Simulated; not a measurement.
# Y2Cs2S3, revPBE0: a self-consistent calculation at fixed positions

Program: an electronic-structure code (development build), plane waves with its own PAW datasets. The cell is a crystal's, with a point defect. It was generated, and needn't be a real material.

## Input

Lengths are in Å, energies in eV and positions fractional. Keys for the starting density, mixing and convergence are left out.

```yaml
crystal:
  lattice:
    - [6.103267, 3.618239, 0.025029]
    - [-2.059004, 3.660814, -0.023614]
    - [0.056406, -2.457432, 7.31824]
  atoms:
    - { symbol: "Y", position: [0.257743, 0.741136, 0.505765] }
    - { symbol: "Y", position: [0.757774, 0.238153, 0.511408] }
    - { symbol: Cs, position: [0.013018, 0.985761, 0.007401] }
    - { symbol: Cs, position: [0.516079, 0.520996, 0.00771] }
    - { symbol: S, position: [0.602873, 0.83768, 0.696569] }
    - { symbol: S, position: [0.372369, 0.150443, 0.290194] }
    - { symbol: S, position: [0.871821, 0.633034, 0.293005] }
kpoints:
  mp_grid: { grid: [2, 3, 2], shift: [0, 0, 0] }
magnetization:
  spin_polarized: false
scf:
  occupations: { method: fermi_dirac }
hamiltonian:
  pseudopotentials: { kind: paw }
  xc: revpbe0
basis:
  ecutwfc: 420
```

## Result

The hybrid ran on the mesh above. Its free energy and density were then corrected to a 3×5×3 mesh, by adding the change that a revPBE run showed between the two meshes.

- Free energy: -21792.5813 eV per cell, -3113.2259 eV per atom (its zero depends on the PAW datasets)
- Valence electrons: 58
- k-points at the start of the run: 8
- Spin: not polarised

Electrons near each atom are the smooth valence density's integral over a sphere (radii in Å: Y 1.40, Cs 1.40, S 1.32). The spheres may overlap, only waves up to 11 Å⁻¹ are summed, and the values aren't ionic charges.

| Atom | Electrons |
|---|---|
| Y 1 | 8.67 |
| Y 2 | 8.64 |
| Cs 3 | 6.74 |
| Cs 4 | 6.76 |
| S 5 | 5.46 |
| S 6 | 5.41 |
| S 7 | 5.41 |

Long-wave Fourier components of the smooth valence density, as its integral over the cell times exp(-iG·r), in electrons:

| h k l | d, Å | Re | Im |
|---|---|---|---|
| 0 0 1 | 7.310 | -8.74 | -4.92 |
| 1 0 0 | 7.010 | -4.11 | 3.23 |
| 1 0 -1 | 5.496 | 4.06 | 2.66 |
| 1 0 1 | 4.713 | -1.67 | -3.91 |
| 0 1 -1 | 4.048 | 2.46 | -2.24 |
| 0 1 0 | 4.023 | 1.81 | 4.00 |
| 0 0 2 | 3.655 | 11.7 | -0.92 |
| 1 1 -1 | 3.604 | -2.99 | -4.64 |
| 1 -1 0 | 3.523 | -2.80 | -2.39 |
| 2 0 0 | 3.505 | -3.36 | 3.09 |
| 1 0 -2 | 3.465 | 0.53 | -3.07 |
| 1 1 0 | 3.457 | 9.53 | -1.35 |
| 1 -1 1 | 3.415 | 9.15 | -2.78 |
| 2 0 -1 | 3.367 | 9.31 | -3.23 |

This state isn't known to be the ground state.
